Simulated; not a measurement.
# TlAlF4, PBEsol: a self-consistent calculation at fixed positions

Program: an electronic-structure code (development build), plane waves with its own PAW datasets. The cell matches entry 1000222 of the Crystallography Open Database, at 0.986 times its volume per atom.

## Input

Lengths are in Å, energies in eV and positions fractional. Keys for the starting density, mixing and convergence are left out.

```yaml
crystal:
  lattice:
    - [3.63203002, 0.0, 0.0]
    - [0.0, 3.63203002, 0.0]
    - [0.0, 0.0, 6.38352267]
  atoms:
    - { symbol: Tl, position: [0.5, 0.5, 0.5] }
    - { symbol: Al, position: [0.0, 0.0, 0.0] }
    - { symbol: F, position: [0.5, 0.0, 0.0] }
    - { symbol: F, position: [0.0, 0.5, 0.0] }
    - { symbol: F, position: [0.0, 0.0, 0.2737] }
    - { symbol: F, position: [0.0, 0.0, 0.7263] }
kpoints:
  mp_grid: { grid: [5, 5, 3], shift: [0.0, 0.0, 0.5] }
magnetization:
  spin_polarized: false
scf:
  occupations: { method: fermi_dirac }
  lower_state_search: "off"
hamiltonian:
  pseudopotentials: { kind: paw }
  xc: pbesol
basis:
  ecutwfc: 420
```

## Result

- Free energy: -15028.5726 eV per cell, -2504.7621 eV per atom (its zero depends on the PAW datasets)
- Energy extrapolated to zero smearing: -15028.5726 eV per cell
- Valence electrons: 44
- k-points at the start of the run: 12
- Spin: not polarised

Electrons near each atom are the smooth valence density's integral over a sphere (radii in Å: Tl 1.40, Al 1.40, F 0.96). The spheres may overlap, only waves up to 11 Å⁻¹ are summed, and the values aren't ionic charges.

| Atom | Electrons |
|---|---|
| Tl 1 | 11.08 |
| Al 2 | 4.96 |
| F 3 | 6.81 |
| F 4 | 6.81 |
| F 5 | 6.74 |
| F 6 | 6.74 |

Long-wave Fourier components of the smooth valence density, as its integral over the cell times exp(-iG·r), in electrons:

| h k l | d, Å | Re | Im |
|---|---|---|---|
| 0 0 1 | 6.383 | 2.35 | 0.00 |
| 0 1 0 | 3.632 | 4.56 | 0.00 |
| 1 0 0 | 3.632 | 4.56 | 0.00 |
| 0 0 2 | 3.192 | 8.30 | 0.00 |
| 0 1 1 | 3.157 | 6.08 | 0.00 |
| 0 1 -1 | 3.157 | 6.08 | 0.00 |
| 1 0 1 | 3.157 | 6.08 | 0.00 |
| 1 0 -1 | 3.157 | 6.08 | 0.00 |
| 1 1 0 | 2.568 | 5.94 | 0.00 |
| 1 -1 0 | 2.568 | 5.94 | 0.00 |
| 0 1 2 | 2.397 | -14.3 | 0.00 |
| 0 1 -2 | 2.397 | -14.3 | 0.00 |
| 1 0 2 | 2.397 | -14.3 | 0.00 |
| 1 0 -2 | 2.397 | -14.3 | 0.00 |

This state isn't known to be the ground state.
